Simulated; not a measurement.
# Ta2O5, a composed functional: a self-consistent calculation at fixed positions

Program: an electronic-structure code (development build), plane waves with its own PAW datasets. The cell is strained, with displaced atoms. It was generated, and needn't be a real material.

## Input

Lengths are in Å, energies in eV and positions fractional. Keys for the starting density, mixing and convergence are left out.

```yaml
crystal:
  lattice:
    - [2.5892559, 2.322756, 0.00765796]
    - [2.64859251, -2.38873579, 0.00448855]
    - [1.81971937, -0.0268358, -5.57953881]
  atoms:
    - { symbol: Ta, position: [0.22060089, 0.21447509, 0.73252206] }
    - { symbol: Ta, position: [0.78924136, 0.77661759, 0.27179687] }
    - { symbol: O, position: [0.3537256, 0.02202191, 0.06592364] }
    - { symbol: O, position: [0.97585647, 0.64794907, 0.93436266] }
    - { symbol: O, position: [0.77580705, 0.41026514, 0.67474958] }
    - { symbol: O, position: [0.58713794, 0.2338897, 0.32049389] }
    - { symbol: O, position: [0.19977945, 0.79467708, 0.50134579] }
kpoints:
  mp_grid: { grid: [5, 5, 3], shift: [0.0, 0.5, 0.5] }
magnetization:
  spin_polarized: false
scf:
  occupations: { method: fermi_dirac, width: 0.0126 }
  lower_state_search: "off"
hamiltonian:
  pseudopotentials: { kind: paw }
  xc: { exchange: r2scan, correlation: pbesol }
basis:
  ecutwfc: 500
```

## Result

- Free energy: -22765.4978 eV per cell, -3252.2140 eV per atom (its zero depends on the PAW datasets)
- Energy extrapolated to zero smearing: -22765.4978 eV per cell
- Valence electrons: 56
- k-points at the start of the run: 38
- Spin: not polarised

Electrons near each atom are the smooth valence density's integral over a sphere (radii in Å: Ta 1.40, O 0.95). The spheres may overlap, only waves up to 11 Å⁻¹ are summed, and the values aren't ionic charges.

| Atom | Electrons |
|---|---|
| Ta 1 | 11.93 |
| Ta 2 | 11.74 |
| O 3 | 5.82 |
| O 4 | 5.79 |
| O 5 | 6.07 |
| O 6 | 5.98 |
| O 7 | 5.86 |

Long-wave Fourier components of the smooth valence density, as its integral over the cell times exp(-iG·r), in electrons:

| h k l | d, Å | Re | Im |
|---|---|---|---|
| 0 0 1 | 5.584 | -2.65 | -0.01 |
| 0 1 0 | 3.464 | 2.49 | 0.56 |
| 1 0 0 | 3.383 | 3.07 | -0.56 |
| 0 1 1 | 3.276 | 11.4 | -5.33 |
| 1 0 1 | 3.204 | 10.7 | 5.29 |
| 0 0 2 | 2.792 | -6.42 | 0.08 |
| 0 1 -1 | 2.695 | -6.12 | 7.23 |
| 1 0 -1 | 2.659 | -6.47 | -7.72 |
| 1 1 1 | 2.591 | -1.18 | -0.25 |
| 1 1 0 | 2.491 | -7.59 | 0.07 |
| 0 1 2 | 2.446 | -1.91 | 7.78 |
| 1 0 2 | 2.414 | -1.78 | -7.34 |
| 1 -1 0 | 2.355 | -2.13 | -15.0 |
| 1 1 2 | 2.231 | -3.67 | -0.18 |

This state isn't known to be the ground state.
